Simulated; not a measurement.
# Al2S8P2, a composed functional: a self-consistent calculation at fixed positions

Program: an electronic-structure code (development build), plane waves with its own PAW datasets. The cell matches entry 1528186 of the Crystallography Open Database, at 1.029 times its volume per atom.

## Input

Lengths are in Å, energies in eV and positions fractional. Keys for the starting density, mixing and convergence are left out.

```yaml
crystal:
  lattice:
    - [5.663042, 0.0, 0.0]
    - [0.0, 5.723609, 0.0]
    - [0.0, 0.0, 9.135566]
  atoms:
    - { symbol: Al, position: [0.5, 0.0, 0.5] }
    - { symbol: S, position: [0.2, 0.26, 0.125] }
    - { symbol: S, position: [0.8, 0.74, 0.125] }
    - { symbol: S, position: [0.2, 0.74, 0.875] }
    - { symbol: S, position: [0.8, 0.26, 0.875] }
    - { symbol: Al, position: [0.0, 0.0, 0.0] }
    - { symbol: S, position: [0.74, 0.8, 0.63] }
    - { symbol: S, position: [0.26, 0.2, 0.63] }
    - { symbol: S, position: [0.74, 0.2, 0.37] }
    - { symbol: S, position: [0.26, 0.8, 0.37] }
    - { symbol: P, position: [0.0, 0.5, 0.0] }
    - { symbol: P, position: [0.0, 0.0, 0.5] }
kpoints:
  mp_grid: { grid: [3, 3, 2], shift: [0.0, 0.0, 0.5] }
magnetization:
  spin_polarized: false
scf:
  occupations: { method: gaussian, width: 0.2343 }
  lower_state_search: "off"
hamiltonian:
  pseudopotentials: { kind: paw }
  xc: { exchange: { pbe: 0.87, rpw86: 0.13 }, correlation: pbe }
basis:
  ecutwfc: 420
```

## Result

- Free energy: -9829.4082 eV per cell, -819.1173 eV per atom (its zero depends on the PAW datasets)
- Energy extrapolated to zero smearing: -9829.4082 eV per cell
- Valence electrons: 64
- k-points at the start of the run: 4
- Spin: not polarised

Electrons near each atom are the smooth valence density's integral over a sphere (radii in Å: Al 1.40, S 1.32, P 1.39). The spheres may overlap, only waves up to 11 Å⁻¹ are summed, and the values aren't ionic charges.

| Atom | Electrons |
|---|---|
| Al 1 | 3.17 |
| S 2 | 5.46 |
| S 3 | 5.46 |
| S 4 | 5.46 |
| S 5 | 5.46 |
| Al 6 | 2.85 |
| S 7 | 5.39 |
| S 8 | 5.39 |
| S 9 | 5.39 |
| S 10 | 5.39 |
| P 11 | 5.25 |
| P 12 | 4.80 |

Long-wave Fourier components of the smooth valence density, as its integral over the cell times exp(-iG·r), in electrons:

| h k l | d, Å | Re | Im |
|---|---|---|---|
| 0 0 1 | 9.136 | 0.52 | 0.00 |
| 0 1 0 | 5.724 | 8.31 | 0.00 |
| 1 0 0 | 5.663 | 11.9 | 0.00 |
| 0 1 1 | 4.850 | -10.8 | 0.00 |
| 0 1 -1 | 4.850 | -10.8 | 0.00 |
| 1 0 1 | 4.813 | 7.56 | 0.00 |
| 1 0 -1 | 4.813 | 7.56 | 0.00 |
| 0 0 2 | 4.568 | 8.04 | 0.00 |
| 1 1 0 | 4.026 | -0.67 | 0.00 |
| 1 -1 0 | 4.026 | -0.67 | 0.00 |
| 1 1 1 | 3.684 | -2.65 | -0.26 |
| 1 1 -1 | 3.684 | -2.65 | 0.26 |
| 1 -1 1 | 3.684 | -2.65 | 0.26 |
| 1 -1 -1 | 3.684 | -2.65 | -0.26 |

This state isn't known to be the ground state.
